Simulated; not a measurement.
# Eu4, PBE: a self-consistent calculation at fixed positions

Program: an electronic-structure code (development build), plane waves with its own PAW datasets. The cell is strained, with displaced atoms. It was generated, and needn't be a real material.

## Input

Lengths are in Å, energies in eV and positions fractional. Keys for the starting density, mixing and convergence are left out.

```yaml
crystal:
  lattice:
    - [-6.862496, 2.276545, 2.282685]
    - [4.551285, 0.006554, 4.48768]
    - [-0.004496, 4.528552, 0.011049]
  atoms:
    - { symbol: Eu, position: [0.990146, 0.991834, 0.04604] }
    - { symbol: Eu, position: [0.006027, 0.541993, 0.408378] }
    - { symbol: Eu, position: [0.471083, 0.74664, 0.851049] }
    - { symbol: Eu, position: [0.455978, 0.205618, 0.182011] }
kpoints:
  mp_grid: { grid: [3, 3, 4], shift: [0.0, 0.0, 0.0] }
magnetization:
  spin_polarized: false
scf:
  occupations: { method: fermi_dirac, width: 0.1355 }
  lower_state_search: "off"
hamiltonian:
  pseudopotentials: { kind: paw }
  xc: pbe
basis:
  ecutwfc: 420
```

## Result

- Free energy: -35038.8982 eV per cell, -8759.7246 eV per atom (its zero depends on the PAW datasets)
- Energy extrapolated to zero smearing: -35036.3508 eV per cell
- Valence electrons: 68
- k-points at the start of the run: 19
- Spin: not polarised

Electrons near each atom are the smooth valence density's integral over a sphere (radii in Å: Eu 1.40). The spheres may overlap, only waves up to 11 Å⁻¹ are summed, and the values aren't ionic charges.

| Atom | Electrons |
|---|---|
| Eu 1 | 14.69 |
| Eu 2 | 14.70 |
| Eu 3 | 14.71 |
| Eu 4 | 14.70 |

Long-wave Fourier components of the smooth valence density, as its integral over the cell times exp(-iG·r), in electrons:

| h k l | d, Å | Re | Im |
|---|---|---|---|
| 1 0 0 | 6.438 | 0.76 | -6.36 |
| 1 -1 0 | 5.757 | -1.96 | -3.22 |
| 0 1 0 | 5.693 | 4.07 | 4.97 |
| 1 0 1 | 4.279 | -12.0 | -10.8 |
| 0 0 1 | 4.266 | 13.9 | -11.5 |
| 0 1 1 | 3.699 | 3.95 | -0.01 |
| 1 -1 1 | 3.691 | -1.69 | 5.46 |
| 2 -1 0 | 3.587 | 0.89 | -1.02 |
| 1 1 0 | 3.540 | -3.11 | 3.06 |
| 2 -1 1 | 3.219 | 34.8 | 8.50 |
| 2 0 0 | 3.219 | 38.3 | 9.43 |
| 1 -1 -1 | 3.213 | 35.6 | 2.52 |
| 1 1 1 | 3.201 | 34.6 | 5.12 |
| 1 -2 0 | 3.196 | 38.6 | 2.94 |

This state isn't known to be the ground state.
